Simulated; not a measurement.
# Nd2Fe2Si4, PBE: a self-consistent calculation at fixed positions

Program: an electronic-structure code (development build), plane waves with its own PAW datasets. The cell matches entry 1008443 of the Crystallography Open Database, at 1.023 times its volume per atom.

## Input

Lengths are in Å, energies in eV and positions fractional. Keys for the starting density, mixing and convergence are left out.

```yaml
crystal:
  lattice:
    - [2.05171524, 8.51320743, 0.0]
    - [2.05171524, -8.51320743, 0.0]
    - [0.0, 0.0, -4.02684386]
  atoms:
    - { symbol: Nd, position: [0.1035, 0.8965, 0.75], spin: 3.0 }
    - { symbol: Nd, position: [0.8965, 0.1035, 0.25], spin: 3.0 }
    - { symbol: Fe, position: [0.7503, 0.2497, 0.75], spin: 4.0 }
    - { symbol: Fe, position: [0.2497, 0.7503, 0.25], spin: 4.0 }
    - { symbol: Si, position: [0.461, 0.539, 0.75] }
    - { symbol: Si, position: [0.539, 0.461, 0.25] }
    - { symbol: Si, position: [0.319, 0.681, 0.75] }
    - { symbol: Si, position: [0.681, 0.319, 0.25] }
kpoints:
  mp_grid: { grid: [5, 5, 5], shift: [0.0, 0.0, 0.5] }
magnetization:
  spin_polarized: true
scf:
  occupations: { method: fermi_dirac }
hamiltonian:
  pseudopotentials: { kind: paw }
  xc: pbe
basis:
  ecutwfc: 420
```

## Result

- Free energy: -26171.2080 eV per cell, -3271.4010 eV per atom (its zero depends on the PAW datasets)
- Energy extrapolated to zero smearing: -26171.0321 eV per cell
- Valence electrons: 76
- k-points at the start of the run: 27
- Spin: collinear
- Total spin moment of the cell: about 5.1 μB

Electrons near each atom are the smooth valence density's integral over a sphere (radii in Å: Nd 1.40, Fe 1.40, Si 1.40). The spheres may overlap, only waves up to 11 Å⁻¹ are summed, and the values aren't ionic charges. The spin moments are the program's own, from other spheres that don't overlap.

| Atom | Electrons | Spin moment, μB |
|---|---|---|
| Nd 1 | 11.60 | 3.15 |
| Nd 2 | 11.60 | 3.15 |
| Fe 3 | 15.94 | -0.77 |
| Fe 4 | 15.94 | -0.77 |
| Si 5 | 3.53 | -0.01 |
| Si 6 | 3.53 | -0.01 |
| Si 7 | 3.75 | 0.02 |
| Si 8 | 3.75 | 0.02 |

Long-wave Fourier components of the smooth valence density, as its integral over the cell times exp(-iG·r), in electrons:

| h k l | d, Å | Re | Im |
|---|---|---|---|
| 1 -1 0 | 8.513 | -22.3 | 0.00 |
| 2 -2 0 | 4.257 | 12.7 | 0.00 |
| 0 1 0 | 3.989 | 8.68 | 0.00 |
| 1 0 0 | 3.989 | 8.68 | 0.00 |
| 1 -1 1 | 3.640 | 11.3 | 0.00 |
| 1 -1 -1 | 3.640 | -11.3 | 0.00 |
| 1 -2 0 | 3.325 | -4.94 | 0.00 |
| 2 -1 0 | 3.325 | -4.94 | 0.00 |
| 2 -2 1 | 2.925 | 6.95 | 0.00 |
| 2 -2 -1 | 2.925 | -6.95 | 0.00 |
| 3 -3 0 | 2.838 | -29.1 | 0.00 |
| 0 1 1 | 2.834 | 12.7 | 0.00 |
| 0 1 -1 | 2.834 | -12.7 | 0.00 |
| 1 0 1 | 2.834 | -12.7 | 0.00 |

This state isn't known to be the ground state. An open f shell has many self-consistent states, and a run often ends in a higher one.
